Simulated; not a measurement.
# Pr2Co2SiC, PBE: a self-consistent calculation at fixed positions

Program: an electronic-structure code (development build), plane waves with its own PAW datasets. The cell matches entry 4338730 of the Crystallography Open Database, at 0.988 times its volume per atom.

## Input

Lengths are in Å, energies in eV and positions fractional. Keys for the starting density, mixing and convergence are left out.

```yaml
crystal:
  lattice:
    - [-1.99299325, 3.04040141, 4.47573297]
    - [1.99299325, -3.04040141, 4.47573297]
    - [1.99299325, 3.04040141, -4.47573297]
  atoms:
    - { symbol: Pr, position: [0.30991, 0.80991, 0.5] }
    - { symbol: Pr, position: [0.69009, 0.19009, 0.5] }
    - { symbol: Co, position: [0.7956, 0.5, 0.2956] }
    - { symbol: Co, position: [0.2044, 0.5, 0.7044] }
    - { symbol: Si, position: [0.0, 0.0, 0.0] }
    - { symbol: C, position: [0.5, 0.5, 0.0] }
kpoints:
  mp_grid: { grid: [4, 5, 5], shift: [0.5, 0.0, 0.0] }
magnetization:
  spin_polarized: true
scf:
  occupations: { method: fermi_dirac }
hamiltonian:
  pseudopotentials: { kind: paw }
  xc: pbe
basis:
  ecutwfc: 420
```

## Result

- Free energy: -25011.0819 eV per cell, -4168.5136 eV per atom (its zero depends on the PAW datasets)
- Energy extrapolated to zero smearing: -25010.8520 eV per cell
- Valence electrons: 68
- k-points at the start of the run: 50
- Spin: collinear
- Total spin moment of the cell: about 4.8 μB

Electrons near each atom are the smooth valence density's integral over a sphere (radii in Å: Pr 1.40, Co 1.39, Si 1.40, C 1.06). The spheres may overlap, only waves up to 11 Å⁻¹ are summed, and the values aren't ionic charges. The spin moments are the program's own, from other spheres that don't overlap.

| Atom | Electrons | Spin moment, μB |
|---|---|---|
| Pr 1 | 10.48 | 2.03 |
| Pr 2 | 10.48 | 2.03 |
| Co 3 | 17.27 | 0.04 |
| Co 4 | 17.27 | 0.04 |
| Si 5 | 3.52 | -0.01 |
| C 6 | 3.98 | 0.01 |

Long-wave Fourier components of the smooth valence density, as its integral over the cell times exp(-iG·r), in electrons:

| h k l | d, Å | Re | Im |
|---|---|---|---|
| 0 1 -1 | 5.030 | 0.97 | 0.00 |
| 1 0 0 | 5.030 | 0.97 | 0.00 |
| 1 1 -1 | 4.476 | 22.6 | 0.00 |
| 0 1 0 | 3.641 | -23.4 | 0.00 |
| 1 0 -1 | 3.641 | -23.4 | 0.00 |
| 0 0 1 | 3.334 | -16.4 | 0.00 |
| 1 -1 0 | 3.334 | -16.4 | 0.00 |
| 1 -1 1 | 3.040 | -6.33 | 0.00 |
| 1 2 -2 | 2.679 | 13.8 | 0.00 |
| 2 1 -1 | 2.679 | 13.9 | 0.00 |
| 0 2 -1 | 2.674 | 3.00 | 0.00 |
| 2 0 -1 | 2.674 | 3.01 | 0.00 |
| 1 1 0 | 2.674 | 3.01 | 0.00 |
| 1 1 -2 | 2.674 | 3.00 | 0.00 |

This state isn't known to be the ground state. An open f shell has many self-consistent states, and a run often ends in a higher one.
